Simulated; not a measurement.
# TlO2H2, a composed functional: a self-consistent calculation at fixed positions

Program: an electronic-structure code (development build), plane waves with its own PAW datasets. The system is an isolated atom, molecule or cluster in a periodic box.

## Input

Lengths are in Å, energies in eV and positions fractional. Keys for the starting density, mixing and convergence are left out.

```yaml
crystal:
  lattice:
    - [13.65397, 0.0, 0.0]
    - [0.0, 13.69466, 0.0]
    - [0.0, 0.0, 12.258832]
  atoms:
    - { symbol: Tl, position: [0.484261379, 0.530629477, 0.466257378] }
    - { symbol: O, position: [0.586897443, 0.626333601, 0.514721825] }
    - { symbol: H, position: [0.62522003, 0.608995046, 0.582567526] }
    - { symbol: O, position: [0.381043871, 0.428446128, 0.417432474] }
    - { symbol: H, position: [0.37477997, 0.373666399, 0.464979187] }
kpoints:
  mp_grid: { grid: [1, 1, 1], shift: [0.0, 0.0, 0.0] }
magnetization:
  spin_polarized: false
scf:
  occupations: { method: fermi_dirac, width: 0.0903 }
  lower_state_search: "off"
hamiltonian:
  pseudopotentials: { kind: paw }
  xc: { exchange: r2scan, correlation: pbesol }
basis:
  ecutwfc: 500
```

## Result

- Free energy: -12640.8155 eV per cell, -2528.1631 eV per atom (its zero depends on the PAW datasets)
- Energy extrapolated to zero smearing: -12640.7529 eV per cell
- Valence electrons: 27
- k-points at the start of the run: 1
- Spin: not polarised

Electrons near each atom are the smooth valence density's integral over a sphere (radii in Å: Tl 1.40, O 0.95, H 0.66). The spheres may overlap, only waves up to 11 Å⁻¹ are summed, and the values aren't ionic charges.

| Atom | Electrons |
|---|---|
| Tl 1 | 11.38 |
| O 2 | 5.79 |
| H 3 | 0.95 |
| O 4 | 5.82 |
| H 5 | 1.09 |

Long-wave Fourier components of the smooth valence density, as its integral over the cell times exp(-iG·r), in electrons:

| h k l | d, Å | Re | Im |
|---|---|---|---|
| 0 1 0 | 13.695 | -23.1 | 4.02 |
| 1 0 0 | 13.654 | -23.2 | -2.23 |
| 0 0 1 | 12.259 | -24.9 | -4.91 |
| 1 1 0 | 9.669 | 15.3 | -1.31 |
| 1 -1 0 | 9.669 | 24.7 | 6.68 |
| 0 1 1 | 9.134 | 19.7 | 0.48 |
| 0 1 -1 | 9.134 | 23.0 | -8.79 |
| 1 0 1 | 9.122 | 18.5 | 5.68 |
| 1 0 -1 | 9.122 | 24.5 | -2.44 |
| 1 1 1 | 7.592 | -10.5 | -1.33 |
| 1 1 -1 | 7.592 | -18.0 | 5.18 |
| 1 -1 1 | 7.592 | -21.4 | -10.6 |
| 1 -1 -1 | 7.592 | -24.2 | -1.71 |
| 0 2 0 | 6.847 | 13.9 | -5.34 |

This state isn't known to be the ground state.
